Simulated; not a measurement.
# N2, HSE06: a self-consistent calculation at fixed positions

Program: an electronic-structure code (development build), plane waves with its own PAW datasets. The cell is a known structure type with other elements put in, then strained and with its atoms displaced. It was generated, and needn't be a real material.

## Input

Lengths are in Å, energies in eV and positions fractional. Keys for the starting density, mixing and convergence are left out.

```yaml
crystal:
  lattice:
    - [0.00879, 1.938292, 1.826155]
    - [1.95852, -0.036069, 1.871014]
    - [2.045972, 2.070603, -0.123521]
  atoms:
    - { symbol: "N", position: [0.104793, 0.980889, 0.888865] }
    - { symbol: "N", position: [0.422774, 0.454764, 0.600856] }
kpoints:
  mp_grid: { grid: [5, 5, 5], shift: [0, 0, 0] }
magnetization:
  spin_polarized: false
scf:
  occupations: { method: cold, width: 0.1369 }
hamiltonian:
  pseudopotentials: { kind: paw }
  xc: hse06
basis:
  ecutwfc: 420
```

## Result

The hybrid ran on the mesh above. Its free energy and density were then corrected to a 8×8×7 mesh, by adding the change that a PBE run showed between the two meshes.

- Free energy: -761.5273 eV per cell, -380.7637 eV per atom (its zero depends on the PAW datasets)
- Valence electrons: 10
- k-points at the start of the run: 63
- Spin: not polarised

Electrons near each atom are the smooth valence density's integral over a sphere (radii in Å: N 1.02). The spheres may overlap, only waves up to 11 Å⁻¹ are summed, and the values aren't ionic charges.

| Atom | Electrons |
|---|---|
| N 1 | 4.69 |
| N 2 | 4.69 |

Long-wave Fourier components of the smooth valence density, as its integral over the cell times exp(-iG·r), in electrons:

| h k l | d, Å | Re | Im |
|---|---|---|---|
| 0 0 1 | 2.413 | -0.09 | 2.86 |
| 0 1 0 | 2.277 | 0.07 | -0.35 |
| 1 1 1 | 2.216 | -0.01 | 0.07 |
| 1 0 0 | 2.209 | -0.20 | -2.24 |
| 1 0 1 | 2.015 | 3.90 | -0.21 |
| 0 1 1 | 1.995 | 3.28 | 0.78 |
| 1 1 0 | 1.904 | 2.95 | 0.34 |
| 1 1 2 | 1.451 | 1.49 | 0.27 |
| 0 1 -1 | 1.446 | 1.38 | 0.24 |
| 1 0 -1 | 1.404 | 0.67 | -0.08 |
| 1 -1 0 | 1.387 | 1.40 | -0.42 |
| 1 2 1 | 1.353 | 1.38 | 0.51 |
| 2 1 1 | 1.329 | 1.20 | 0.07 |
| 1 0 2 | 1.259 | 0.02 | 0.70 |

This state isn't known to be the ground state.
